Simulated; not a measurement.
# Sb, r2SCAN: a self-consistent calculation at fixed positions

Program: an electronic-structure code (development build), plane waves with its own PAW datasets. The system is an isolated atom, molecule or cluster in a periodic box.

## Input

Lengths are in Å, energies in eV and positions fractional. Keys for the starting density, mixing and convergence are left out.

```yaml
crystal:
  lattice:
    - [8.573778, 0.0, 0.0]
    - [0.0, 10.472482, 0.0]
    - [0.0, 0.0, 11.202868]
  atoms:
    - { symbol: Sb, position: [0.564353, 0.972754, 0.743756] }
kpoints:
  mp_grid: { grid: [1, 1, 1], shift: [0.0, 0.0, 0.0] }
magnetization:
  spin_polarized: false
scf:
  occupations: { method: gaussian, width: 0.0151 }
  lower_state_search: "off"
hamiltonian:
  pseudopotentials: { kind: paw }
  xc: r2scan
basis:
  ecutwfc: 500
```

## Result

- Free energy: -6494.6068 eV per cell, -6494.6068 eV per atom (its zero depends on the PAW datasets)
- Energy extrapolated to zero smearing: -6494.5940 eV per cell
- Valence electrons: 15
- k-points at the start of the run: 1
- Spin: not polarised

Electrons near each atom are the smooth valence density's integral over a sphere (radii in Å: Sb 1.40). The spheres may overlap, only waves up to 11 Å⁻¹ are summed, and the values aren't ionic charges.

| Atom | Electrons |
|---|---|
| Sb 1 | 12.78 |

Long-wave Fourier components of the smooth valence density, as its integral over the cell times exp(-iG·r), in electrons:

| h k l | d, Å | Re | Im |
|---|---|---|---|
| 0 0 1 | 11.203 | -0.56 | 14.3 |
| 0 1 0 | 10.473 | 14.0 | 2.41 |
| 1 0 0 | 8.574 | -12.7 | 5.43 |
| 0 1 1 | 7.650 | -2.82 | 13.2 |
| 0 1 -1 | 7.650 | 1.78 | -13.4 |
| 1 0 1 | 6.809 | -4.71 | -12.3 |
| 1 0 -1 | 6.809 | 5.66 | 11.9 |
| 1 1 0 | 6.634 | -12.7 | 3.03 |
| 1 -1 0 | 6.634 | -11.0 | 7.13 |
| 1 1 1 | 5.708 | -2.42 | -12.3 |
| 1 1 -1 | 5.708 | 3.37 | 12.1 |
| 1 -1 1 | 5.708 | -6.40 | -10.8 |
| 1 -1 -1 | 5.708 | 7.23 | 10.2 |
| 0 0 2 | 5.601 | -12.4 | -0.98 |

This state isn't known to be the ground state.
